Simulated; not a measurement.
# AgAlSe2, PBE: a self-consistent calculation at fixed positions

Program: an electronic-structure code (development build), plane waves with its own PAW datasets. The cell is a known structure type with other elements put in, then strained and with its atoms displaced. It was generated, and needn't be a real material.

## Input

Lengths are in Å, energies in eV and positions fractional. Keys for the starting density, mixing and convergence are left out.

```yaml
crystal:
  lattice:
    - [3.742378, 0.067461, -0.030962]
    - [-1.812766, 3.208549, 0.076999]
    - [-0.060508, 0.138823, 7.224858]
  atoms:
    - { symbol: Ag, position: [0.345698, 0.640191, 0.526614] }
    - { symbol: Al, position: [0.982716, 0.009172, 0.990101] }
    - { symbol: Se, position: [0.336773, 0.687047, 0.191773] }
    - { symbol: Se, position: [0.636155, 0.335683, 0.834826] }
kpoints:
  mp_grid: { grid: [6, 6, 3], shift: [0.5, 0.0, 0.0] }
magnetization:
  spin_polarized: false
scf:
  occupations: { method: fermi_dirac, width: 0.1314 }
  lower_state_search: "off"
hamiltonian:
  pseudopotentials: { kind: paw }
  xc: pbe
basis:
  ecutwfc: 420
```

## Result

- Free energy: -19067.7896 eV per cell, -4766.9474 eV per atom (its zero depends on the PAW datasets)
- Energy extrapolated to zero smearing: -19067.7879 eV per cell
- Valence electrons: 54
- k-points at the start of the run: 54
- Spin: not polarised

Electrons near each atom are the smooth valence density's integral over a sphere (radii in Å: Ag 1.40, Al 1.40, Se 1.40). The spheres may overlap, only waves up to 11 Å⁻¹ are summed, and the values aren't ionic charges.

| Atom | Electrons |
|---|---|
| Ag 1 | 17.94 |
| Al 2 | 2.30 |
| Se 3 | 15.19 |
| Se 4 | 15.23 |

Long-wave Fourier components of the smooth valence density, as the integral over the cell of the density times exp(-iG·r), in electrons:

| h k l | d, Å | Re | Im |
|---|---|---|---|
| 0 0 1 | 7.220 | -2.24 | 1.89 |
| 0 0 2 | 3.610 | -0.64 | -2.07 |
| 1 0 0 | 3.292 | -20.5 | -12.1 |
| 0 1 0 | 3.239 | -18.1 | 10.9 |
| 1 -1 0 | 3.189 | -13.2 | 11.1 |
| 1 0 1 | 2.999 | -12.3 | 9.12 |
| 0 1 1 | 2.999 | 19.9 | -13.0 |
| 1 0 -1 | 2.990 | 15.9 | 13.2 |
| 1 -1 -1 | 2.955 | -15.2 | -16.4 |
| 0 1 -1 | 2.913 | -11.6 | -8.39 |
| 1 -1 1 | 2.881 | 14.5 | -11.2 |
| 0 1 2 | 2.458 | 14.2 | 5.71 |
| 1 0 2 | 2.437 | -13.5 | -5.90 |
| 1 -1 -2 | 2.432 | -13.4 | 6.21 |

This state isn't known to be the ground state.
